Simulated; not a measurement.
# PdPtF6, r2SCAN +U: a self-consistent calculation at fixed positions

Program: an electronic-structure code (development build), plane waves with its own PAW datasets. The cell is strained, with displaced atoms. It was generated, and needn't be a real material.

## Input

Lengths are in Å, energies in eV and positions fractional. Keys for the starting density, mixing and convergence are left out.

```yaml
crystal:
  lattice:
    - [4.955004, -0.177132, 0.008773]
    - [-2.630903, 4.349428, 0.063776]
    - [0.110576, -2.76602, 4.727931]
  atoms:
    - { symbol: Pd, position: [0.006993, 0.010142, 0.011468], spin: 1.0 }
    - { symbol: Pt, position: [0.510088, 0.013019, 0.503364] }
    - { symbol: F, position: [0.271838, 0.169326, 0.738327] }
    - { symbol: F, position: [0.572037, 0.839372, 0.722875] }
    - { symbol: F, position: [0.898659, 0.463603, 0.742094] }
    - { symbol: F, position: [0.719118, 0.830653, 0.260621] }
    - { symbol: F, position: [0.426031, 0.14749, 0.256356] }
    - { symbol: F, position: [0.107719, 0.547315, 0.265675] }
kpoints:
  mp_grid: { grid: [5, 5, 4], shift: [0.5, 0.0, 0.5] }
magnetization:
  spin_polarized: true
  magnetic_field: -133.59
scf:
  occupations: { method: fermi_dirac }
hamiltonian:
  pseudopotentials: { kind: paw }
  xc: r2scan
  hubbard:
    projectors: all-electron-ortho-atomic
    sites: [{ species: Pd, l: d, u_eff: 2.56 }]
basis:
  ecutwfc: 500
```

## Result

- Free energy: -24374.8650 eV per cell, -3046.8581 eV per atom (its zero depends on the PAW datasets)
- Energy extrapolated to zero smearing: -24374.8650 eV per cell
- Valence electrons: 78
- k-points at the start of the run: 50
- Spin: collinear
- Total spin moment of the cell: about -2.0 μB

Electrons near each atom are the smooth valence density's integral over a sphere (radii in Å: Pd 1.40, Pt 1.40, F 0.96). The spheres may overlap, only waves up to 11 Å⁻¹ are summed, and the values aren't ionic charges. The spin moments are the program's own, from other spheres that don't overlap.

| Atom | Electrons | Spin moment, μB |
|---|---|---|
| Pd 1 | 16.89 | -1.39 |
| Pt 2 | 17.96 | -0.04 |
| F 3 | 6.77 | -0.06 |
| F 4 | 6.77 | -0.05 |
| F 5 | 6.78 | -0.05 |
| F 6 | 6.79 | -0.06 |
| F 7 | 6.78 | -0.06 |
| F 8 | 6.76 | -0.06 |

Eigenvalues of the Hubbard occupation matrices (spin up; spin down):

- Pd 1 4d: 0.19 0.22 0.99 0.99 0.99; 0.97 0.98 0.99 0.99 0.99

Long-wave Fourier components of the smooth valence density, as the integral over the cell of the density times exp(-iG·r), in electrons:

| h k l | d, Å | Re | Im |
|---|---|---|---|
| 0 0 1 | 4.771 | -2.69 | -0.82 |
| 1 -1 0 | 4.233 | -2.94 | 0.20 |
| 0 1 -1 | 4.040 | -3.39 | 0.72 |
| 1 0 0 | 4.005 | -2.60 | -0.11 |
| 1 -1 1 | 3.738 | 26.1 | -0.90 |
| 0 1 0 | 3.707 | 26.3 | -1.17 |
| 1 0 -1 | 3.558 | 26.1 | -0.78 |
| 1 -1 -1 | 2.796 | 20.8 | 0.04 |
| 1 0 1 | 2.736 | 20.0 | -1.68 |
| 0 1 -2 | 2.696 | 19.1 | 1.32 |
| 1 -2 1 | 2.539 | 5.16 | 0.73 |
| 2 -1 0 | 2.473 | 3.48 | -0.92 |
| 0 1 1 | 2.410 | 3.76 | -1.46 |
| 1 -1 2 | 2.389 | 4.17 | -1.20 |

This state isn't known to be the ground state.
